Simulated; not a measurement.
# SrPt3Co2, r2SCAN: a self-consistent calculation at fixed positions

Program: an electronic-structure code (development build), plane waves with its own PAW datasets. The cell is a known structure type with other elements put in, at an estimated volume. It was generated, and needn't be a real material.

## Input

Lengths are in Å, energies in eV and positions fractional. Keys for the starting density, mixing and convergence are left out.

```yaml
crystal:
  lattice:
    - [5.612655, 0.0, 0.0]
    - [-2.806327, 4.860706, 0.0]
    - [0.0, 0.0, 3.859351]
  atoms:
    - { symbol: Sr, position: [0.0, 0.0, 0.0] }
    - { symbol: Pt, position: [0.5, 0.0, 0.5] }
    - { symbol: Pt, position: [0.5, 0.5, 0.5] }
    - { symbol: Pt, position: [0.0, 0.5, 0.5] }
    - { symbol: Co, position: [0.66667, 0.33333, 0.0] }
    - { symbol: Co, position: [0.33333, 0.66667, 0.0] }
kpoints:
  mp_grid: { grid: [4, 4, 5], shift: [0.0, 0.0, 0.5] }
magnetization:
  spin_polarized: false
scf:
  occupations: { method: gaussian, width: 0.1169 }
  lower_state_search: "off"
hamiltonian:
  pseudopotentials: { kind: paw }
  xc: r2scan
basis:
  ecutwfc: 500
```

## Result

- Free energy: -51429.4546 eV per cell, -8571.5758 eV per atom (its zero depends on the PAW datasets)
- Energy extrapolated to zero smearing: -51429.4231 eV per cell
- Valence electrons: 98
- k-points at the start of the run: 12
- Spin: not polarised

Electrons near each atom are the smooth valence density's integral over a sphere (radii in Å: Sr 1.40, Pt 1.40, Co 1.39). The spheres may overlap, only waves up to 11 Å⁻¹ are summed, and the values aren't ionic charges.

| Atom | Electrons |
|---|---|
| Sr 1 | 8.07 |
| Pt 2 | 17.11 |
| Pt 3 | 17.11 |
| Pt 4 | 17.11 |
| Co 5 | 16.85 |
| Co 6 | 16.85 |

Long-wave Fourier components of the smooth valence density, as its integral over the cell times exp(-iG·r), in electrons:

| h k l | d, Å | Re | Im |
|---|---|---|---|
| 1 0 0 | 4.861 | -22.7 | 0.00 |
| 0 1 0 | 4.861 | -22.7 | 0.00 |
| 1 -1 0 | 4.861 | -22.7 | 0.00 |
| 0 0 1 | 3.859 | -5.30 | 0.00 |
| 0 1 1 | 3.022 | 2.91 | 0.00 |
| 0 1 -1 | 3.022 | 2.91 | 0.00 |
| 1 0 1 | 3.022 | 2.91 | 0.00 |
| 1 0 -1 | 3.022 | 2.91 | 0.00 |
| 1 -1 1 | 3.022 | 2.91 | 0.00 |
| 1 -1 -1 | 3.022 | 2.91 | 0.00 |
| 1 1 0 | 2.806 | 18.2 | 0.00 |
| 2 -1 0 | 2.806 | 18.2 | 0.00 |
| 1 -2 0 | 2.806 | 18.2 | 0.00 |
| 2 0 0 | 2.430 | 18.0 | 0.00 |

This state isn't known to be the ground state.
